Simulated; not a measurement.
# Ba3In2Cl2O5, PBE: a self-consistent calculation at fixed positions

Program: an electronic-structure code (development build), plane waves with its own PAW datasets. The cell is disordered. It was generated, and needn't be a real material.

## Input

Lengths are in Å, energies in eV and positions fractional. Keys for the starting density, mixing and convergence are left out.

```yaml
crystal:
  lattice:
    - [5.674016, 1.027919, -0.704037]
    - [0.528912, 5.896464, -0.09536]
    - [0.590027, -1.143446, 6.780862]
  atoms:
    - { symbol: Ba, position: [0.936557, 0.932569, 0.867132] }
    - { symbol: Ba, position: [0.401559, 0.505865, 0.429774] }
    - { symbol: Ba, position: [0.792215, 0.859389, 0.348365] }
    - { symbol: In, position: [0.135785, 0.324753, 0.72809] }
    - { symbol: In, position: [0.412573, 0.562053, 0.970117] }
    - { symbol: Cl, position: [0.847495, 0.511356, 0.988899] }
    - { symbol: Cl, position: [0.490206, 0.148683, 0.077837] }
    - { symbol: O, position: [0.782699, 0.252462, 0.617469] }
    - { symbol: O, position: [0.313566, 0.962844, 0.204439] }
    - { symbol: O, position: [0.174349, 0.964033, 0.549976] }
    - { symbol: O, position: [0.407263, 5.2e-05, 0.808132] }
    - { symbol: O, position: [0.121681, 0.174617, 0.382617] }
kpoints:
  mp_grid: { grid: [3, 3, 3], shift: [0.0, 0.0, 0.5] }
magnetization:
  spin_polarized: false
scf:
  occupations: { method: fermi_dirac }
  lower_state_search: "off"
hamiltonian:
  pseudopotentials: { kind: paw }
  xc: pbe
basis:
  ecutwfc: 420
```

## Result

- Free energy: -34034.9470 eV per cell, -2836.2456 eV per atom (its zero depends on the PAW datasets)
- Energy extrapolated to zero smearing: -34034.8893 eV per cell
- Valence electrons: 100
- k-points at the start of the run: 14
- Spin: not polarised

Electrons near each atom are the smooth valence density's integral over a sphere (radii in Å: Ba 1.40, In 1.40, Cl 1.28, O 0.95). The spheres may overlap, only waves up to 11 Å⁻¹ are summed, and the values aren't ionic charges.

| Atom | Electrons |
|---|---|
| Ba 1 | 7.46 |
| Ba 2 | 7.46 |
| Ba 3 | 7.43 |
| In 4 | 11.67 |
| In 5 | 11.58 |
| Cl 6 | 6.40 |
| Cl 7 | 6.47 |
| O 8 | 5.55 |
| O 9 | 5.46 |
| O 10 | 5.51 |
| O 11 | 5.49 |
| O 12 | 5.40 |

Long-wave Fourier components of the smooth valence density, as its integral over the cell times exp(-iG·r), in electrons:

| h k l | d, Å | Re | Im |
|---|---|---|---|
| 0 0 1 | 6.796 | 4.52 | 8.88 |
| 0 1 0 | 5.633 | 5.52 | -9.31 |
| 1 0 0 | 5.600 | -1.16 | -15.6 |
| 0 1 -1 | 4.730 | -16.8 | 11.8 |
| 1 1 0 | 4.612 | 1.39 | -6.68 |
| 1 0 -1 | 4.365 | -14.5 | -6.82 |
| 1 0 1 | 4.280 | -9.00 | 10.7 |
| 1 1 -1 | 4.112 | -5.19 | 5.05 |
| 0 1 1 | 4.028 | 1.47 | 2.68 |
| 1 1 1 | 3.577 | -1.07 | 3.92 |
| 1 -1 0 | 3.540 | 9.33 | 3.38 |
| 0 0 2 | 3.398 | 3.98 | 6.91 |
| 1 -1 1 | 3.261 | -11.6 | -6.98 |
| 0 1 -2 | 3.144 | -3.19 | 7.38 |

This state isn't known to be the ground state.
